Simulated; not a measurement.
# Cu2N2, PBE0: a self-consistent calculation at fixed positions

Program: an electronic-structure code (development build), plane waves with its own PAW datasets. The cell is a known structure type with other elements put in, at an estimated volume. It was generated, and needn't be a real material.

## Input

Lengths are in Å, energies in eV and positions fractional. Keys for the starting density, mixing and convergence are left out.

```yaml
crystal:
  lattice:
    - [1.46782922, 2.54235406, 0.0]
    - [-1.46782922, 2.54235406, 0.0]
    - [0.0, 0.0, 4.76906025]
  atoms:
    - { symbol: Cu, position: [0.3333, 0.3334, 0.0], spin: 1.0 }
    - { symbol: Cu, position: [0.6666, 0.6667, 0.5], spin: -1.0 }
    - { symbol: "N", position: [0.3333, 0.3334, 0.375] }
    - { symbol: "N", position: [0.6666, 0.6667, 0.875] }
kpoints:
  mp_grid: { grid: [7, 7, 4], shift: [0, 0, 0] }
magnetization:
  spin_polarized: true
scf:
  occupations: { method: fermi_dirac }
hamiltonian:
  pseudopotentials: { kind: paw }
  xc: pbe0
basis:
  ecutwfc: 420
```

## Result

- Free energy: -14009.2720 eV per cell, -3502.3180 eV per atom (its zero depends on the PAW datasets)
- Energy extrapolated to zero smearing: -14009.2652 eV per cell
- Valence electrons: 48
- k-points at the start of the run: 60
- Spin: collinear
- Total spin moment of the cell: about 2.4 μB

Electrons near each atom are the smooth valence density's integral over a sphere (radii in Å: Cu 1.40, N 1.02). The spheres may overlap, only waves up to 11 Å⁻¹ are summed, and the values aren't ionic charges. The spin moments are the program's own, from other spheres that don't overlap.

| Atom | Electrons | Spin moment, μB |
|---|---|---|
| Cu 1 | 20.35 | 0.51 |
| Cu 2 | 20.35 | 0.47 |
| N 3 | 5.19 | 0.50 |
| N 4 | 5.19 | 0.55 |

Long-wave Fourier components of the smooth valence density, as its integral over the cell times exp(-iG·r), in electrons:

| h k l | d, Å | Re | Im |
|---|---|---|---|
| 0 1 0 | 2.542 | -16.2 | 0.01 |
| 1 0 0 | 2.542 | -16.2 | 0.00 |
| 1 1 0 | 2.542 | -16.2 | 0.00 |
| 0 0 2 | 2.385 | 25.7 | 5.41 |
| 0 1 1 | 2.244 | -3.04 | -18.3 |
| 0 1 -1 | 2.244 | 3.03 | -18.3 |
| 1 0 1 | 2.244 | -3.03 | -18.3 |
| 1 0 -1 | 2.244 | 3.04 | -18.3 |
| 1 1 1 | 2.244 | 3.04 | 18.3 |
| 1 1 -1 | 2.244 | -3.04 | 18.3 |
| 0 1 2 | 1.739 | -10.1 | -1.53 |
| 0 1 -2 | 1.739 | -10.1 | 1.54 |
| 1 0 2 | 1.739 | -10.1 | -1.54 |
| 1 0 -2 | 1.739 | -10.1 | 1.53 |

This state isn't known to be the ground state.
